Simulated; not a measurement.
# N2F6H6Os2, r2SCAN: a self-consistent calculation at fixed positions

Program: an electronic-structure code (development build), plane waves with its own PAW datasets. The cell is a known structure type with other elements put in, at an estimated volume. It was generated, and needn't be a real material.

## Input

Lengths are in Å, energies in eV and positions fractional. Keys for the starting density, mixing and convergence are left out.

```yaml
crystal:
  lattice:
    - [-5.394149, 0.0, 0.0]
    - [0.0, -5.394149, 0.0]
    - [0.0, 2.697074, 4.886033]
  atoms:
    - { symbol: "N", position: [0.769, 0.34, 0.18] }
    - { symbol: "N", position: [0.231, 0.84, 0.18] }
    - { symbol: F, position: [0.7237, 0.958, 0.416] }
    - { symbol: F, position: [0.2763, 0.458, 0.416] }
    - { symbol: F, position: [0.5, 0.4076, 0.8152] }
    - { symbol: F, position: [0.5, 0.9076, 0.8152] }
    - { symbol: H, position: [0.717293, 0.545503, 0.270156] }
    - { symbol: H, position: [0.282707, 0.724653, 0.270156] }
    - { symbol: H, position: [0.282707, 0.045503, 0.270156] }
    - { symbol: H, position: [0.717293, 0.224653, 0.270156] }
    - { symbol: Os, position: [0.7495, 0.1532, 0.8064] }
    - { symbol: Os, position: [0.2505, 0.6532, 0.8064] }
    - { symbol: H, position: [0.935, 0.367, 0.234] }
    - { symbol: H, position: [0.065, 0.867, 0.234] }
    - { symbol: F, position: [0.0, 0.3878, 0.7756] }
    - { symbol: F, position: [0.0, 0.8878, 0.7756] }
kpoints:
  mp_grid: { grid: [4, 4, 4], shift: [0.5, 0.0, 0.0] }
magnetization:
  spin_polarized: false
scf:
  occupations: { method: fermi_dirac }
  lower_state_search: "off"
hamiltonian:
  pseudopotentials: { kind: paw }
  xc: r2scan
basis:
  ecutwfc: 500
```

## Result

- Free energy: -28514.0720 eV per cell, -1782.1295 eV per atom (its zero depends on the PAW datasets)
- Energy extrapolated to zero smearing: -28513.9702 eV per cell
- Valence electrons: 90
- k-points at the start of the run: 14
- Spin: not polarised

Electrons near each atom are the smooth valence density's integral over a sphere (radii in Å: N 1.02, F 0.96, H 0.66, Os 1.40). The spheres may overlap, only waves up to 11 Å⁻¹ are summed, and the values aren't ionic charges.

| Atom | Electrons |
|---|---|
| N 1 | 5.89 |
| N 2 | 5.89 |
| F 3 | 6.81 |
| F 4 | 6.81 |
| F 5 | 6.89 |
| F 6 | 6.89 |
| H 7 | 0.97 |
| H 8 | 0.97 |
| H 9 | 0.97 |
| H 10 | 0.97 |
| Os 11 | 16.13 |
| Os 12 | 16.13 |
| H 13 | 1.15 |
| H 14 | 1.15 |
| F 15 | 6.88 |
| F 16 | 6.88 |

Long-wave Fourier components of the smooth valence density, as its integral over the cell times exp(-iG·r), in electrons:

| h k l | d, Å | Re | Im |
|---|---|---|---|
| 1 0 0 | 5.394 | -0.40 | 0.00 |
| 0 0 1 | 4.886 | 8.21 | 28.8 |
| 1 0 1 | 3.621 | -0.54 | 0.28 |
| 1 0 -1 | 3.621 | -0.54 | -0.28 |
| 1 1 -1 | 3.553 | 21.9 | -17.7 |
| 1 -1 1 | 3.553 | -21.9 | -17.7 |
| 1 1 0 | 3.553 | 21.9 | 17.7 |
| 1 -1 0 | 3.553 | -21.9 | 17.7 |
| 0 2 -1 | 2.697 | -12.9 | 0.00 |
| 2 0 0 | 2.697 | -13.0 | 0.00 |
| 1 1 1 | 2.477 | 1.57 | 0.67 |
| 1 1 -2 | 2.477 | 1.57 | -0.67 |
| 1 -1 2 | 2.477 | -1.57 | -0.67 |
| 1 -1 -1 | 2.477 | -1.57 | 0.67 |

This state isn't known to be the ground state.
